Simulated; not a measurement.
# Sc4Pt6Si4, PBE: a self-consistent calculation at fixed positions

Program: an electronic-structure code (development build), plane waves with its own PAW datasets. The cell is a slab in vacuum. It was generated, and needn't be a real material.

## Input

Lengths are in Å, energies in eV and positions fractional. Keys for the starting density, mixing and convergence are left out.

```yaml
crystal:
  lattice:
    - [6.483241, 0.0, 0.0]
    - [0.098467, -8.655503, 0.0]
    - [0.0, 0.0, 13.317715]
  atoms:
    - { symbol: Sc, position: [0.625111, 0.162766, 0.084372] }
    - { symbol: Sc, position: [0.389984, 0.831962, 0.081021] }
    - { symbol: Sc, position: [0.088005, 0.325919, 0.074798] }
    - { symbol: Sc, position: [0.874167, 0.654576, 0.071334] }
    - { symbol: Pt, position: [0.828156, 0.407102, 0.226389] }
    - { symbol: Pt, position: [0.213707, 0.572339, 0.21318] }
    - { symbol: Pt, position: [0.271471, 0.063126, 0.221781] }
    - { symbol: Pt, position: [0.666224, 0.902083, 0.238371] }
    - { symbol: Pt, position: [0.006693, 0.975807, 0.077116] }
    - { symbol: Pt, position: [0.499842, 0.481542, 0.07335] }
    - { symbol: Si, position: [0.913289, 0.12389, 0.209538] }
    - { symbol: Si, position: [0.06908, 0.83353, 0.21704] }
    - { symbol: Si, position: [0.410855, 0.348758, 0.223443] }
    - { symbol: Si, position: [0.576127, 0.642531, 0.230378] }
kpoints:
  mp_grid: { grid: [3, 2, 1], shift: [0.5, 0.5, 0.0] }
magnetization:
  spin_polarized: false
scf:
  occupations: { method: gaussian, width: 0.0195 }
  lower_state_search: "off"
hamiltonian:
  pseudopotentials: { kind: paw }
  xc: pbe
basis:
  ecutwfc: 420
```

## Result

- Free energy: -86226.3196 eV per cell, -6159.0228 eV per atom (its zero depends on the PAW datasets)
- Energy extrapolated to zero smearing: -86226.3196 eV per cell
- Valence electrons: 168
- k-points at the start of the run: 3
- Spin: not polarised

Electrons near each atom are the smooth valence density's integral over a sphere (radii in Å: Sc 1.40, Pt 1.40, Si 1.40). The spheres may overlap, only waves up to 11 Å⁻¹ are summed, and the values aren't ionic charges.

| Atom | Electrons |
|---|---|
| Sc 1 | 9.51 |
| Sc 2 | 9.50 |
| Sc 3 | 9.47 |
| Sc 4 | 9.42 |
| Pt 5 | 16.93 |
| Pt 6 | 17.17 |
| Pt 7 | 17.08 |
| Pt 8 | 16.99 |
| Pt 9 | 17.25 |
| Pt 10 | 17.02 |
| Si 11 | 3.92 |
| Si 12 | 3.78 |
| Si 13 | 3.57 |
| Si 14 | 3.58 |

Long-wave Fourier components of the smooth valence density, as its integral over the cell times exp(-iG·r), in electrons:

| h k l | d, Å | Re | Im |
|---|---|---|---|
| 0 0 1 | 13.318 | 82.1 | -120 |
| 0 1 0 | 8.655 | -0.08 | 1.90 |
| 0 1 1 | 7.257 | -0.53 | -1.13 |
| 0 1 -1 | 7.257 | -3.59 | 1.15 |
| 0 0 2 | 6.659 | -32.4 | -82.2 |
| 1 0 0 | 6.483 | 1.75 | -1.66 |
| 1 0 1 | 5.829 | 0.03 | -2.39 |
| 1 0 -1 | 5.829 | 4.33 | -0.80 |
| 0 1 2 | 5.278 | -3.11 | 0.61 |
| 0 1 -2 | 5.278 | -1.91 | -2.72 |
| 1 1 0 | 5.217 | 6.55 | -5.68 |
| 1 -1 0 | 5.161 | 3.73 | 1.53 |
| 1 1 1 | 4.858 | 9.38 | 3.18 |
| 1 1 -1 | 4.858 | 21.0 | -3.36 |

This state isn't known to be the ground state.
